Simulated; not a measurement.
# As4Mn4, a composed functional: a self-consistent calculation at fixed positions

Program: an electronic-structure code (development build), plane waves with its own PAW datasets. The cell matches entry 2310698 of the Crystallography Open Database, at 1.020 times its volume per atom.

## Input

Lengths are in Å, energies in eV and positions fractional. Keys for the starting density, mixing and convergence are left out.

```yaml
crystal:
  lattice:
    - [5.7574805, 0.0, 0.0]
    - [0.0, 3.70008712, 0.0]
    - [0.0, 0.0, 6.42079862]
  atoms:
    - { symbol: As, position: [0.2745, 0.25, 0.0816] }
    - { symbol: As, position: [0.2255, 0.75, 0.5816] }
    - { symbol: As, position: [0.7745, 0.25, 0.4184] }
    - { symbol: As, position: [0.7255, 0.75, 0.9184] }
    - { symbol: Mn, position: [0.995, 0.25, 0.2229] }
    - { symbol: Mn, position: [0.505, 0.75, 0.7229] }
    - { symbol: Mn, position: [0.495, 0.25, 0.2771] }
    - { symbol: Mn, position: [0.005, 0.75, 0.7771] }
kpoints:
  mp_grid: { grid: [3, 5, 3], shift: [0.0, 0.0, 0.0] }
magnetization:
  spin_polarized: false
scf:
  occupations: { method: gaussian, width: 0.011 }
  lower_state_search: "off"
hamiltonian:
  pseudopotentials: { kind: paw }
  xc: { exchange: { rpbe: 0.2, pbe: 0.8 }, correlation: pbesol }
basis:
  ecutwfc: 420
```

## Result

- Free energy: -35042.8164 eV per cell, -4380.3521 eV per atom (its zero depends on the PAW datasets)
- Energy extrapolated to zero smearing: -35042.8159 eV per cell
- Valence electrons: 120
- k-points at the start of the run: 12
- Spin: not polarised

Electrons near each atom are the smooth valence density's integral over a sphere (radii in Å: As 1.40, Mn 1.40). The spheres may overlap, only waves up to 11 Å⁻¹ are summed, and the values aren't ionic charges.

| Atom | Electrons |
|---|---|
| As 1 | 16.09 |
| As 2 | 16.09 |
| As 3 | 16.09 |
| As 4 | 16.09 |
| Mn 5 | 16.45 |
| Mn 6 | 16.45 |
| Mn 7 | 16.45 |
| Mn 8 | 16.45 |

Long-wave Fourier components of the smooth valence density, as its integral over the cell times exp(-iG·r), in electrons:

| h k l | d, Å | Re | Im |
|---|---|---|---|
| 1 0 1 | 4.287 | 1.89 | 0.00 |
| 1 0 -1 | 4.287 | 1.89 | 0.00 |
| 0 0 2 | 3.210 | -19.6 | 0.00 |
| 0 1 1 | 3.206 | -63.7 | 0.00 |
| 0 1 -1 | 3.206 | 63.7 | 0.00 |
| 2 0 0 | 2.879 | 3.63 | 0.00 |
| 1 0 2 | 2.804 | -32.3 | 0.00 |
| 1 0 -2 | 2.804 | 32.3 | 0.00 |
| 1 1 1 | 2.801 | -32.8 | 0.00 |
| 1 1 -1 | 2.801 | -32.8 | 0.00 |
| 1 -1 1 | 2.801 | 32.8 | 0.00 |
| 1 -1 -1 | 2.801 | 32.8 | 0.00 |
| 2 0 1 | 2.627 | 7.90 | 0.00 |
| 2 0 -1 | 2.627 | -7.90 | 0.00 |

This state isn't known to be the ground state.
